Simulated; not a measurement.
# K2Nb2Se8Cu4, r2SCAN: a self-consistent calculation at fixed positions

Program: an electronic-structure code (development build), plane waves with its own PAW datasets. The cell is a known structure type with other elements put in, at an estimated volume. It was generated, and needn't be a real material.

## Input

Lengths are in Å, energies in eV and positions fractional. Keys for the starting density, mixing and convergence are left out.

```yaml
crystal:
  lattice:
    - [-7.537824, 0.0, 0.0]
    - [0.0, 0.0, 5.54385]
    - [0.0, 9.261983, 2.771925]
  atoms:
    - { symbol: K, position: [0.75, 0.4585, 0.362] }
    - { symbol: K, position: [0.25, 0.8205, 0.638] }
    - { symbol: Nb, position: [0.75, 0.9982, 0.77926] }
    - { symbol: Nb, position: [0.25, 0.77746, 0.22074] }
    - { symbol: Se, position: [0.75, 0.64814, 0.99196] }
    - { symbol: Se, position: [0.25, 0.6401, 0.00804] }
    - { symbol: Cu, position: [0.75, 0.47267, 0.78263] }
    - { symbol: Cu, position: [0.25, 0.2553, 0.21737] }
    - { symbol: Se, position: [0.00575, 0.24472, 0.782] }
    - { symbol: Se, position: [0.99425, 0.02672, 0.218] }
    - { symbol: Se, position: [0.49425, 0.24472, 0.782] }
    - { symbol: Se, position: [0.50575, 0.02672, 0.218] }
    - { symbol: Cu, position: [0.0, 0.91155, 0.0] }
    - { symbol: Cu, position: [0.5, 0.91155, 0.0] }
    - { symbol: Se, position: [0.75, 0.85879, 0.57522] }
    - { symbol: Se, position: [0.25, 0.43401, 0.42478] }
kpoints:
  mp_grid: { grid: [3, 4, 2], shift: [0.0, 0.0, 0.5] }
magnetization:
  spin_polarized: false
scf:
  occupations: { method: fermi_dirac }
  lower_state_search: "off"
hamiltonian:
  pseudopotentials: { kind: paw }
  xc: r2scan
basis:
  ecutwfc: 500
```

## Result

- Free energy: -82575.3127 eV per cell, -5160.9570 eV per atom (its zero depends on the PAW datasets)
- Energy extrapolated to zero smearing: -82575.3126 eV per cell
- Valence electrons: 248
- k-points at the start of the run: 8
- Spin: not polarised

Electrons near each atom are the smooth valence density's integral over a sphere (radii in Å: K 1.40, Nb 1.40, Se 1.40, Cu 1.40). The spheres may overlap, only waves up to 11 Å⁻¹ are summed, and the values aren't ionic charges.

| Atom | Electrons |
|---|---|
| K 1 | 7.80 |
| K 2 | 7.80 |
| Nb 3 | 11.76 |
| Nb 4 | 11.76 |
| Se 5 | 15.29 |
| Se 6 | 15.29 |
| Cu 7 | 18.87 |
| Cu 8 | 18.87 |
| Se 9 | 15.29 |
| Se 10 | 15.29 |
| Se 11 | 15.29 |
| Se 12 | 15.29 |
| Cu 13 | 18.86 |
| Cu 14 | 18.86 |
| Se 15 | 15.24 |
| Se 16 | 15.24 |

Long-wave Fourier components of the smooth valence density, as its integral over the cell times exp(-iG·r), in electrons:

| h k l | d, Å | Re | Im |
|---|---|---|---|
| 0 0 1 | 9.262 | 53.5 | 0.00 |
| 1 0 1 | 5.846 | -56.5 | 0.00 |
| 1 0 -1 | 5.846 | 56.5 | 0.00 |
| 0 1 0 | 5.311 | 27.2 | 7.30 |
| 0 1 1 | 5.311 | 27.2 | 7.30 |
| 0 0 2 | 4.631 | -24.1 | 0.00 |
| 1 1 0 | 4.342 | -13.9 | 4.67 |
| 1 1 1 | 4.342 | 13.9 | -4.66 |
| 1 -1 0 | 4.342 | 13.9 | 4.67 |
| 1 -1 -1 | 4.342 | -13.9 | -4.66 |
| 0 1 2 | 4.125 | 17.2 | 38.4 |
| 0 1 -1 | 4.125 | 17.2 | 38.4 |
| 1 0 2 | 3.946 | -12.5 | 0.00 |
| 1 0 -2 | 3.946 | 12.5 | 0.00 |

This state isn't known to be the ground state.
